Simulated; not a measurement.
# W2Se4, HSE06: a self-consistent calculation at fixed positions

Program: an electronic-structure code (development build), plane waves with its own PAW datasets. The cell matches entry 9009146 of the Crystallography Open Database, at 0.964 times its volume per atom.

## Input

Lengths are in Å, energies in eV and positions fractional. Keys for the starting density, mixing and convergence are left out.

```yaml
crystal:
  lattice:
    - [3.24944468, 0.0, 0.0]
    - [-1.62472234, 2.8140981, 0.0]
    - [0.0, 0.0, 12.8101208]
  atoms:
    - { symbol: W, position: [0.33333, 0.66667, 0.25], spin: 1.0 }
    - { symbol: W, position: [0.66666, 0.33333, 0.75], spin: 1.0 }
    - { symbol: Se, position: [0.33333, 0.66667, 0.621] }
    - { symbol: Se, position: [0.66666, 0.33333, 0.121] }
    - { symbol: Se, position: [0.33333, 0.66667, 0.879] }
    - { symbol: Se, position: [0.66667, 0.33334, 0.379] }
kpoints:
  mp_grid: { grid: [4, 4, 1], shift: [0, 0, 0] }
magnetization:
  spin_polarized: true
scf:
  occupations: { method: fermi_dirac }
hamiltonian:
  pseudopotentials: { kind: paw }
  xc: hse06
basis:
  ecutwfc: 420
```

## Result

The hybrid ran on the mesh above. Its free energy and density were then corrected to a 6×6×2 mesh, by adding the change that a PBE run showed between the two meshes.

- Free energy: -42657.1089 eV per cell, -7109.5181 eV per atom (its zero depends on the PAW datasets)
- Valence electrons: 92
- k-points at the start of the run: 4
- Spin: collinear, with every site's spin moment under 0.01 μB

Electrons near each atom are the smooth valence density's integral over a sphere (radii in Å: W 1.40, Se 1.40). The spheres may overlap, only waves up to 11 Å⁻¹ are summed, and the values aren't ionic charges.

| Atom | Electrons |
|---|---|
| W 1 | 12.62 |
| W 2 | 12.62 |
| Se 3 | 15.32 |
| Se 4 | 15.32 |
| Se 5 | 15.32 |
| Se 6 | 15.32 |

Long-wave Fourier components of the smooth valence density, as its integral over the cell times exp(-iG·r), in electrons:

| h k l | d, Å | Re | Im |
|---|---|---|---|
| 0 0 2 | 6.405 | -20.9 | 0.00 |
| 0 0 4 | 3.203 | -29.4 | 0.00 |
| 0 1 0 | 2.814 | -27.7 | 0.00 |
| 1 0 0 | 2.814 | -27.7 | 0.00 |
| 1 -1 0 | 2.814 | -27.7 | 0.00 |
| 0 1 1 | 2.749 | -13.1 | 0.00 |
| 0 1 -1 | 2.749 | 13.1 | 0.00 |
| 1 0 1 | 2.749 | 13.1 | 0.00 |
| 1 0 -1 | 2.749 | -13.1 | 0.00 |
| 1 -1 1 | 2.749 | -13.1 | 0.00 |
| 1 -1 -1 | 2.749 | 13.1 | 0.00 |
| 0 1 2 | 2.576 | 4.93 | 0.00 |
| 0 1 -2 | 2.576 | 4.93 | 0.00 |
| 1 0 2 | 2.576 | 4.93 | 0.00 |

This state isn't known to be the ground state.
